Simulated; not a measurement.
# Pd2P2Tm, PBE: a self-consistent calculation at fixed positions

Program: an electronic-structure code (development build), plane waves with its own PAW datasets. The cell is disordered. It was generated, and needn't be a real material.

## Input

Lengths are in Å, energies in eV and positions fractional. Keys for the starting density, mixing and convergence are left out.

```yaml
crystal:
  lattice:
    - [4.141127, 0.814045, 0.037729]
    - [-0.619192, 3.827549, 0.289067]
    - [0.139826, 0.843736, 5.02222]
  atoms:
    - { symbol: Pd, position: [0.010307, 0.695242, 0.907346] }
    - { symbol: Pd, position: [0.135687, 0.287151, 0.593256] }
    - { symbol: P, position: [0.60787, 0.965598, 0.640963] }
    - { symbol: P, position: [0.731648, 0.546491, 0.329371] }
    - { symbol: Tm, position: [0.416485, 0.120845, 0.11155] }
kpoints:
  mp_grid: { grid: [4, 5, 4], shift: [0.0, 0.0, 0.0] }
magnetization:
  spin_polarized: false
scf:
  occupations: { method: fermi_dirac }
  lower_state_search: "off"
hamiltonian:
  pseudopotentials: { kind: paw }
  xc: pbe
basis:
  ecutwfc: 420
```

## Result

- Free energy: -28370.1709 eV per cell, -5674.0342 eV per atom (its zero depends on the PAW datasets)
- Energy extrapolated to zero smearing: -28369.9952 eV per cell
- Valence electrons: 69
- k-points at the start of the run: 42
- Spin: not polarised

Electrons near each atom are the smooth valence density's integral over a sphere (radii in Å: Pd 1.40, P 1.39, Tm 1.40). The spheres may overlap, only waves up to 11 Å⁻¹ are summed, and the values aren't ionic charges.

| Atom | Electrons |
|---|---|
| Pd 1 | 17.66 |
| Pd 2 | 17.73 |
| P 3 | 4.92 |
| P 4 | 4.94 |
| Tm 5 | 21.16 |

Long-wave Fourier components of the smooth valence density, as its integral over the cell times exp(-iG·r), in electrons:

| h k l | d, Å | Re | Im |
|---|---|---|---|
| 0 0 1 | 4.946 | 11.2 | 3.76 |
| 1 0 0 | 4.210 | 4.92 | -16.1 |
| 0 1 0 | 3.781 | 5.20 | -11.3 |
| 0 1 1 | 3.406 | 0.86 | 2.60 |
| 1 0 1 | 3.308 | -5.13 | 18.7 |
| 1 0 -1 | 3.113 | -7.18 | -20.0 |
| 1 1 0 | 2.840 | -29.5 | 8.24 |
| 1 -1 0 | 2.787 | -2.60 | -15.8 |
| 1 1 1 | 2.729 | -7.05 | 17.4 |
| 0 1 -1 | 2.717 | 13.3 | 16.9 |
| 1 -1 -1 | 2.574 | -1.20 | -27.9 |
| 0 0 2 | 2.473 | 9.16 | -13.8 |
| 0 1 2 | 2.330 | -25.1 | -13.4 |
| 1 -1 1 | 2.304 | -18.6 | -19.9 |

This state isn't known to be the ground state.
